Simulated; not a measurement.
# Cu4Ce4Sn4, PBE +U: a self-consistent calculation at fixed positions

Program: an electronic-structure code (development build), plane waves with its own PAW datasets. The cell matches entry 1528232 of the Crystallography Open Database, at 0.982 times its volume per atom.

## Input

Lengths are in Å, energies in eV and positions fractional. Keys for the starting density, mixing and convergence are left out.

```yaml
crystal:
  lattice:
    - [2.27732171, 3.94443251, 0.0]
    - [-2.27732171, 3.94443251, 7.81633657]
    - [4.55464342, 0.0, 7.81633657]
  atoms:
    - { symbol: Cu, position: [0.375, 0.2917, 0.9583], spin: 1.0 }
    - { symbol: Cu, position: [0.875, 0.7917, 0.4583], spin: 1.0 }
    - { symbol: Cu, position: [0.12495, 0.20835, 0.54165], spin: 1.0 }
    - { symbol: Cu, position: [0.62495, 0.70835, 0.04165], spin: 1.0 }
    - { symbol: Ce, position: [0.0, 0.0, 0.0], spin: 1.0 }
    - { symbol: Ce, position: [0.5, 0.5, 0.5], spin: 1.0 }
    - { symbol: Ce, position: [0.25, 0.75, 0.75], spin: 1.0 }
    - { symbol: Ce, position: [0.75, 0.25, 0.25], spin: 1.0 }
    - { symbol: Sn, position: [0.125, 0.5417, 0.2083] }
    - { symbol: Sn, position: [0.625, 0.0417, 0.7083] }
    - { symbol: Sn, position: [0.37495, 0.95835, 0.29165] }
    - { symbol: Sn, position: [0.87495, 0.45835, 0.79165] }
kpoints:
  mp_grid: { grid: [4, 3, 3], shift: [0.0, 0.5, 0.5] }
magnetization:
  spin_polarized: true
scf:
  occupations: { method: fermi_dirac }
hamiltonian:
  pseudopotentials: { kind: paw }
  xc: pbe
  hubbard:
    projectors: atomic
    sites:
      - { species: Ce, l: f, u_eff: 3.8 }
      - { species: Cu, l: d, u_eff: 4.8 }
basis:
  ecutwfc: 420
```

## Result

- Free energy: -76902.4750 eV per cell, -6408.5396 eV per atom (its zero depends on the PAW datasets)
- Energy extrapolated to zero smearing: -76902.4070 eV per cell
- Valence electrons: 180
- k-points at the start of the run: 19
- Spin: collinear
- Total spin moment of the cell: about 4.3 μB

Electrons near each atom are the smooth valence density's integral over a sphere (radii in Å: Cu 1.40, Ce 1.40, Sn 1.40). The spheres may overlap, only waves up to 11 Å⁻¹ are summed, and the values aren't ionic charges. The spin moments are the program's own, from other spheres that don't overlap.

| Atom | Electrons | Spin moment, μB |
|---|---|---|
| Cu 1 | 18.54 | 0.00 |
| Cu 2 | 18.54 | 0.00 |
| Cu 3 | 18.54 | 0.00 |
| Cu 4 | 18.54 | 0.00 |
| Ce 5 | 9.29 | 1.02 |
| Ce 6 | 9.29 | 1.02 |
| Ce 7 | 9.29 | 1.02 |
| Ce 8 | 9.29 | 1.02 |
| Sn 9 | 12.49 | -0.01 |
| Sn 10 | 12.49 | -0.01 |
| Sn 11 | 12.49 | -0.01 |
| Sn 12 | 12.49 | -0.01 |

Long-wave Fourier components of the smooth valence density, as its integral over the cell times exp(-iG·r), in electrons:

| h k l | d, Å | Re | Im |
|---|---|---|---|
| 0 1 -1 | 3.944 | -26.0 | 0.02 |
| 1 0 1 | 3.944 | -26.0 | -0.02 |
| 1 1 0 | 3.944 | -26.0 | 0.00 |
| 0 2 2 | 3.908 | -78.1 | 0.00 |
| 0 0 2 | 3.522 | 21.7 | 0.01 |
| 0 2 0 | 3.522 | -21.7 | 0.01 |
| 1 1 2 | 3.522 | -21.7 | -0.01 |
| 1 -1 0 | 3.522 | 21.7 | 0.01 |
| 1 0 -1 | 3.521 | -21.7 | 0.00 |
| 1 2 1 | 3.521 | 21.8 | 0.00 |
| 0 1 3 | 2.776 | 59.0 | 0.01 |
| 0 3 1 | 2.776 | 59.0 | -0.01 |
| 1 2 3 | 2.776 | 59.0 | 0.01 |
| 1 -2 -1 | 2.776 | 59.0 | 0.01 |

This state isn't known to be the ground state. An open f shell has many self-consistent states, and a run often ends in a higher one.
